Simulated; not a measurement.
# Zr4Cu2, PBE: a self-consistent calculation at fixed positions

Program: an electronic-structure code (development build), plane waves with its own PAW datasets. The cell is strained, with displaced atoms. It was generated, and needn't be a real material.

## Input

Lengths are in Å, energies in eV and positions fractional. Keys for the starting density, mixing and convergence are left out.

```yaml
crystal:
  lattice:
    - [0.00033, -0.00107, 3.577328]
    - [5.708837, -4.050723, 1.790402]
    - [3.641346, 4.048773, -1.78954]
  atoms:
    - { symbol: Zr, position: [0.243033, 0.814385, 0.342163] }
    - { symbol: Zr, position: [0.799437, 0.150784, 0.665242] }
    - { symbol: Zr, position: [0.120264, 0.566398, 0.773315] }
    - { symbol: Zr, position: [0.896785, 0.403688, 0.232776] }
    - { symbol: Cu, position: [0.480309, 0.856916, 0.9068] }
    - { symbol: Cu, position: [0.440393, 0.158727, 0.074563] }
kpoints:
  mp_grid: { grid: [6, 3, 4], shift: [0.5, 0.5, 0.0] }
magnetization:
  spin_polarized: false
scf:
  occupations: { method: fermi_dirac }
  lower_state_search: "off"
hamiltonian:
  pseudopotentials: { kind: paw }
  xc: pbe
basis:
  ecutwfc: 420
```

## Result

- Free energy: -29985.1363 eV per cell, -4997.5227 eV per atom (its zero depends on the PAW datasets)
- Energy extrapolated to zero smearing: -29984.9985 eV per cell
- Valence electrons: 86
- k-points at the start of the run: 36
- Spin: not polarised

Electrons near each atom are the smooth valence density's integral over a sphere (radii in Å: Zr 1.40, Cu 1.40). The spheres may overlap, only waves up to 11 Å⁻¹ are summed, and the values aren't ionic charges.

| Atom | Electrons |
|---|---|
| Zr 1 | 9.79 |
| Zr 2 | 9.83 |
| Zr 3 | 9.90 |
| Zr 4 | 9.94 |
| Cu 5 | 18.58 |
| Cu 6 | 18.63 |

Long-wave Fourier components of the smooth valence density, as its integral over the cell times exp(-iG·r), in electrons:

| h k l | d, Å | Re | Im |
|---|---|---|---|
| 0 1 0 | 6.953 | 13.1 | -1.62 |
| 0 0 1 | 5.409 | 22.5 | 1.95 |
| 0 1 1 | 4.530 | 1.20 | -0.01 |
| 0 1 -1 | 4.049 | 19.8 | -4.64 |
| 0 2 0 | 3.476 | -9.74 | 0.78 |
| 1 1 0 | 3.327 | -12.5 | -4.63 |
| 1 0 -1 | 3.327 | -21.3 | -5.45 |
| 1 1 -1 | 3.273 | -20.0 | -3.42 |
| 1 0 0 | 3.272 | -17.0 | -8.26 |
| 0 2 1 | 3.091 | 0.55 | 5.13 |
| 1 2 0 | 2.789 | 11.9 | 1.29 |
| 1 -1 -1 | 2.788 | 11.3 | -2.06 |
| 0 2 -1 | 2.782 | -7.25 | -3.73 |
| 0 0 2 | 2.704 | -0.90 | 2.18 |

This state isn't known to be the ground state.
